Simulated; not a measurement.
# Rb2Zr2Os2Se6, a composed functional: a self-consistent calculation at fixed positions

Program: an electronic-structure code (development build), plane waves with its own PAW datasets. The cell is a known structure type with other elements put in, then strained and with its atoms displaced. It was generated, and needn't be a real material.

## Input

Lengths are in Å, energies in eV and positions fractional. Keys for the starting density, mixing and convergence are left out.

```yaml
crystal:
  lattice:
    - [3.914361, 0.029214, 0.023745]
    - [1.897895, -7.848279, -0.00555]
    - [-0.062145, -0.022469, -9.984541]
  atoms:
    - { symbol: Rb, position: [0.762158, 0.506986, 0.746741] }
    - { symbol: Rb, position: [0.256803, 0.490541, 0.256696] }
    - { symbol: Zr, position: [0.994041, 0.000126, 0.997427] }
    - { symbol: Zr, position: [0.004356, 0.003039, 0.498702] }
    - { symbol: Os, position: [0.471662, 0.071399, 0.753958] }
    - { symbol: Os, position: [0.540423, 0.931282, 0.243396] }
    - { symbol: Se, position: [0.381526, 0.238255, 0.944274] }
    - { symbol: Se, position: [0.608399, 0.770585, 0.450246] }
    - { symbol: Se, position: [0.615451, 0.76929, 0.050671] }
    - { symbol: Se, position: [0.385789, 0.225968, 0.549344] }
    - { symbol: Se, position: [0.063285, 0.879494, 0.753589] }
    - { symbol: Se, position: [0.933712, 0.120752, 0.255158] }
kpoints:
  mp_grid: { grid: [5, 3, 2], shift: [0.5, 0.0, 0.0] }
magnetization:
  spin_polarized: false
scf:
  occupations: { method: fermi_dirac }
  lower_state_search: "off"
hamiltonian:
  pseudopotentials: { kind: paw }
  xc: { exchange: b88, correlation: pbe }
basis:
  ecutwfc: 420
```

## Result

- Free energy: -70693.4425 eV per cell, -5891.1202 eV per atom (its zero depends on the PAW datasets)
- Energy extrapolated to zero smearing: -70693.3424 eV per cell
- Valence electrons: 170
- k-points at the start of the run: 16
- Spin: not polarised

Electrons near each atom are the smooth valence density's integral over a sphere (radii in Å: Rb 1.40, Zr 1.40, Os 1.40, Se 1.40). The spheres may overlap, only waves up to 11 Å⁻¹ are summed, and the values aren't ionic charges.

| Atom | Electrons |
|---|---|
| Rb 1 | 7.47 |
| Rb 2 | 7.47 |
| Zr 3 | 10.09 |
| Zr 4 | 10.12 |
| Os 5 | 15.04 |
| Os 6 | 15.03 |
| Se 7 | 15.29 |
| Se 8 | 15.23 |
| Se 9 | 15.30 |
| Se 10 | 15.29 |
| Se 11 | 15.32 |
| Se 12 | 15.34 |

Long-wave Fourier components of the smooth valence density, as its integral over the cell times exp(-iG·r), in electrons:

| h k l | d, Å | Re | Im |
|---|---|---|---|
| 0 0 1 | 9.984 | 0.12 | 0.53 |
| 0 1 0 | 7.862 | 61.1 | -0.59 |
| 0 1 1 | 6.190 | 9.48 | 0.77 |
| 0 1 -1 | 6.164 | -9.46 | 0.97 |
| 0 0 2 | 4.992 | -4.10 | 2.55 |
| 0 1 2 | 4.223 | -5.74 | 0.93 |
| 0 1 -2 | 4.206 | -9.52 | 0.24 |
| 0 2 0 | 3.931 | -7.20 | 0.27 |
| 1 0 0 | 3.811 | -21.2 | 0.59 |
| 1 1 0 | 3.785 | -21.0 | 0.90 |
| 0 2 1 | 3.663 | -3.24 | 2.14 |
| 0 2 -1 | 3.652 | 3.03 | 3.16 |
| 1 0 -1 | 3.576 | -14.2 | 0.16 |
| 1 1 -1 | 3.552 | 12.6 | 1.99 |

This state isn't known to be the ground state.
